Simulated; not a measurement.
# Re8Li4, r2SCAN: a self-consistent calculation at fixed positions

Program: an electronic-structure code (development build), plane waves with its own PAW datasets. The cell is a known structure type with other elements put in, then strained and with its atoms displaced. It was generated, and needn't be a real material.

## Input

Lengths are in Å, energies in eV and positions fractional. Keys for the starting density, mixing and convergence are left out.

```yaml
crystal:
  lattice:
    - [5.083976, 9.8e-05, -0.000763]
    - [-2.541903, 4.402875, -0.000124]
    - [-0.001243, -0.000952, 8.2831]
  atoms:
    - { symbol: Re, position: [0.991159, 0.005147, 0.983237] }
    - { symbol: Re, position: [0.022682, 0.043249, 0.495144] }
    - { symbol: Li, position: [0.330595, 0.684445, 0.061604] }
    - { symbol: Li, position: [0.655113, 0.290815, 0.566269] }
    - { symbol: Li, position: [0.324812, 0.658575, 0.434405] }
    - { symbol: Li, position: [0.724631, 0.322379, 0.915139] }
    - { symbol: Re, position: [0.802995, 0.616128, 0.227097] }
    - { symbol: Re, position: [0.167026, 0.808846, 0.741735] }
    - { symbol: Re, position: [0.347031, 0.160437, 0.25822] }
    - { symbol: Re, position: [0.189479, 0.374171, 0.7615] }
    - { symbol: Re, position: [0.884575, 0.167187, 0.220865] }
    - { symbol: Re, position: [0.678634, 0.7858, 0.748052] }
kpoints:
  mp_grid: { grid: [4, 4, 2], shift: [0.0, 0.0, 0.0] }
magnetization:
  spin_polarized: false
scf:
  occupations: { method: fermi_dirac }
  lower_state_search: "off"
hamiltonian:
  pseudopotentials: { kind: paw }
  xc: r2scan
basis:
  ecutwfc: 500
```

## Result

- Free energy: -87858.7219 eV per cell, -7321.5602 eV per atom (its zero depends on the PAW datasets)
- Energy extrapolated to zero smearing: -87858.5820 eV per cell
- Valence electrons: 132
- k-points at the start of the run: 20
- Spin: not polarised

Electrons near each atom are the smooth valence density's integral over a sphere (radii in Å: Re 1.40, Li 1.40). The spheres may overlap, only waves up to 11 Å⁻¹ are summed, and the values aren't ionic charges.

| Atom | Electrons |
|---|---|
| Re 1 | 14.30 |
| Re 2 | 13.89 |
| Li 3 | 2.97 |
| Li 4 | 2.90 |
| Li 5 | 2.88 |
| Li 6 | 3.09 |
| Re 7 | 13.97 |
| Re 8 | 14.19 |
| Re 9 | 14.18 |
| Re 10 | 14.39 |
| Re 11 | 14.31 |
| Re 12 | 14.27 |

Long-wave Fourier components of the smooth valence density, as its integral over the cell times exp(-iG·r), in electrons:

| h k l | d, Å | Re | Im |
|---|---|---|---|
| 0 0 1 | 8.283 | 3.69 | 1.73 |
| 1 0 0 | 4.403 | 28.9 | -2.04 |
| 0 1 0 | 4.403 | 19.9 | -1.94 |
| 1 -1 0 | 4.403 | 28.8 | 2.06 |
| 0 0 2 | 4.141 | -36.2 | -2.31 |
| 1 0 -1 | 3.888 | -10.6 | 4.66 |
| 0 1 -1 | 3.888 | 18.9 | 4.81 |
| 1 -1 -1 | 3.888 | 14.3 | 1.90 |
| 1 -1 1 | 3.888 | -14.2 | 1.92 |
| 0 1 1 | 3.887 | -20.8 | -1.78 |
| 1 0 1 | 3.887 | 16.8 | 5.42 |
| 1 0 -2 | 3.017 | 1.89 | 0.94 |
| 0 1 -2 | 3.017 | 10.9 | -4.91 |
| 1 -1 -2 | 3.017 | 4.45 | 0.64 |

This state isn't known to be the ground state.
